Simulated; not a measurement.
# I2Zn2O8H2, PBE: a self-consistent calculation at fixed positions

Program: an electronic-structure code (development build), plane waves with its own PAW datasets. The cell is a slab in vacuum. It was generated, and needn't be a real material.

## Input

Lengths are in Å, energies in eV and positions fractional. Keys for the starting density, mixing and convergence are left out.

```yaml
crystal:
  lattice:
    - [4.60643, 0.0, 0.0]
    - [-0.001619, 6.29068, 0.0]
    - [0.0, 0.0, 20.44826185]
  atoms:
    - { symbol: I, position: [0.776212, 0.639096, 0.60430059] }
    - { symbol: I, position: [0.776497, 0.154175, 0.39569941] }
    - { symbol: Zn, position: [0.285158, 0.885306, 0.49894801] }
    - { symbol: Zn, position: [0.289998, 0.382036, 0.49617293] }
    - { symbol: O, position: [0.985823, 0.651917, 0.53143987] }
    - { symbol: O, position: [0.980275, 0.14419, 0.47026161] }
    - { symbol: O, position: [0.546719, 0.43454, 0.58637357] }
    - { symbol: O, position: [0.541241, 0.933869, 0.41273412] }
    - { symbol: O, position: [0.00759, 0.427985, 0.58587876] }
    - { symbol: O, position: [0.009606, 0.916899, 0.41403808] }
    - { symbol: O, position: [0.450607, 0.149138, 0.54720471] }
    - { symbol: O, position: [0.451139, 0.64769, 0.45125764] }
    - { symbol: H, position: [0.53489, 0.128976, 0.58926009] }
    - { symbol: H, position: [0.543134, 0.641325, 0.41077318] }
kpoints:
  mp_grid: { grid: [4, 3, 1], shift: [0.5, 0.5, 0.0] }
magnetization:
  spin_polarized: false
scf:
  occupations: { method: fermi_dirac }
hamiltonian:
  pseudopotentials: { kind: paw }
  xc: pbe
basis:
  ecutwfc: 420
efield:
  axis: 3
  dipole_correction: true
```

## Result

- Free energy: -26210.4423 eV per cell, -1872.1744 eV per atom (its zero depends on the PAW datasets)
- Energy extrapolated to zero smearing: -26210.2824 eV per cell
- Valence electrons: 108
- k-points at the start of the run: 6
- Spin: not polarised

Electrons near each atom are the smooth valence density's integral over a sphere (radii in Å: I 1.40, Zn 1.40, O 0.95, H 0.66). The spheres may overlap, only waves up to 11 Å⁻¹ are summed, and the values aren't ionic charges.

| Atom | Electrons |
|---|---|
| I 1 | 16.77 |
| I 2 | 16.17 |
| Zn 3 | 11.52 |
| Zn 4 | 11.42 |
| O 5 | 5.78 |
| O 6 | 5.76 |
| O 7 | 5.85 |
| O 8 | 5.74 |
| O 9 | 5.79 |
| O 10 | 5.65 |
| O 11 | 5.85 |
| O 12 | 5.88 |
| H 13 | 1.08 |
| H 14 | 1.14 |

Long-wave Fourier components of the smooth valence density, as its integral over the cell times exp(-iG·r), in electrons:

| h k l | d, Å | Re | Im |
|---|---|---|---|
| 0 0 1 | 20.448 | -95.5 | -0.40 |
| 0 0 2 | 10.224 | 63.7 | 0.73 |
| 0 0 3 | 6.816 | -25.6 | -0.94 |
| 0 1 0 | 6.291 | -0.91 | -0.49 |
| 0 1 1 | 6.013 | -6.48 | -19.3 |
| 0 1 -1 | 6.013 | 7.79 | 20.1 |
| 0 1 2 | 5.358 | 9.92 | 31.2 |
| 0 1 -2 | 5.358 | -9.95 | -31.5 |
| 0 0 4 | 5.112 | -4.67 | 1.07 |
| 0 1 3 | 4.623 | -7.56 | -30.8 |
| 0 1 -3 | 4.623 | 6.08 | 30.7 |
| 1 0 0 | 4.606 | -0.98 | 6.66 |
| 1 0 1 | 4.494 | 1.12 | -0.87 |
| 1 0 -1 | 4.494 | 1.85 | -1.30 |

This state isn't known to be the ground state.
